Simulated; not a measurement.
# Fe2N4C2, a composed functional: a self-consistent calculation at fixed positions

Program: an electronic-structure code (development build), plane waves with its own PAW datasets. The cell is strained, with displaced atoms. It was generated, and needn't be a real material.

## Input

Lengths are in Å, energies in eV and positions fractional. Keys for the starting density, mixing and convergence are left out.

```yaml
crystal:
  lattice:
    - [1.664321, 2.863235, -0.02412]
    - [-1.632922, 2.845107, 0.017878]
    - [-0.120778, -0.010364, 9.502332]
  atoms:
    - { symbol: Fe, position: [0.997467, 0.031175, 0.506135] }
    - { symbol: Fe, position: [0.004254, 0.985001, 0.004286] }
    - { symbol: "N", position: [0.65828, 0.686775, 0.381441] }
    - { symbol: "N", position: [0.320207, 0.341687, 0.880015] }
    - { symbol: "N", position: [0.655213, 0.67043, 0.120115] }
    - { symbol: "N", position: [0.328391, 0.331524, 0.621627] }
    - { symbol: C, position: [0.677775, 0.652037, 0.249426] }
    - { symbol: C, position: [0.339807, 0.329029, 0.749247] }
kpoints:
  mp_grid: { grid: [5, 5, 1], shift: [0, 0, 0] }
magnetization:
  spin_polarized: false
scf:
  occupations: { method: fermi_dirac }
hamiltonian:
  pseudopotentials: { kind: paw }
  xc: { exchange: pbe, correlation: pbe, exx: { coeff: 0.106 } }
basis:
  ecutwfc: 420
```

## Result

The hybrid ran on the mesh above. Its free energy and density were then corrected to a 6×6×2 mesh, by adding the change that a PBE run showed between the two meshes.

- Free energy: -10993.1276 eV per cell, -1374.1409 eV per atom (its zero depends on the PAW datasets)
- Valence electrons: 60
- k-points at the start of the run: 13
- Spin: not polarised

Electrons near each atom are the smooth valence density's integral over a sphere (radii in Å: Fe 1.40, N 1.02, C 1.06). The spheres may overlap, only waves up to 11 Å⁻¹ are summed, and the values aren't ionic charges.

| Atom | Electrons |
|---|---|
| Fe 1 | 15.39 |
| Fe 2 | 15.39 |
| N 3 | 5.24 |
| N 4 | 5.28 |
| N 5 | 5.33 |
| N 6 | 5.37 |
| C 7 | 5.09 |
| C 8 | 5.20 |

Long-wave Fourier components of the smooth valence density, as the integral over the cell of the density times exp(-iG·r), in electrons:

| h k l | d, Å | Re | Im |
|---|---|---|---|
| 0 0 1 | 9.500 | 0.00 | 0.24 |
| 0 0 2 | 4.750 | 22.5 | -1.83 |
| 0 0 3 | 3.167 | 0.05 | 0.28 |
| 1 0 0 | 2.868 | 13.7 | -0.43 |
| 1 1 0 | 2.854 | 13.2 | -1.30 |
| 0 1 0 | 2.841 | 13.5 | -0.96 |
| 1 0 -1 | 2.764 | -10.8 | -0.94 |
| 0 1 1 | 2.738 | 10.7 | 3.03 |
| 1 1 -1 | 2.735 | 11.0 | 2.59 |
| 1 1 1 | 2.732 | -10.1 | 2.53 |
| 1 0 1 | 2.728 | 10.7 | -0.18 |
| 0 1 -1 | 2.706 | -10.9 | 3.19 |
| 1 0 -2 | 2.481 | 21.4 | 1.00 |
| 0 1 2 | 2.461 | 20.9 | -2.00 |

This state isn't known to be the ground state. Spin polarisation was switched off, and a magnetic state may lie much lower.
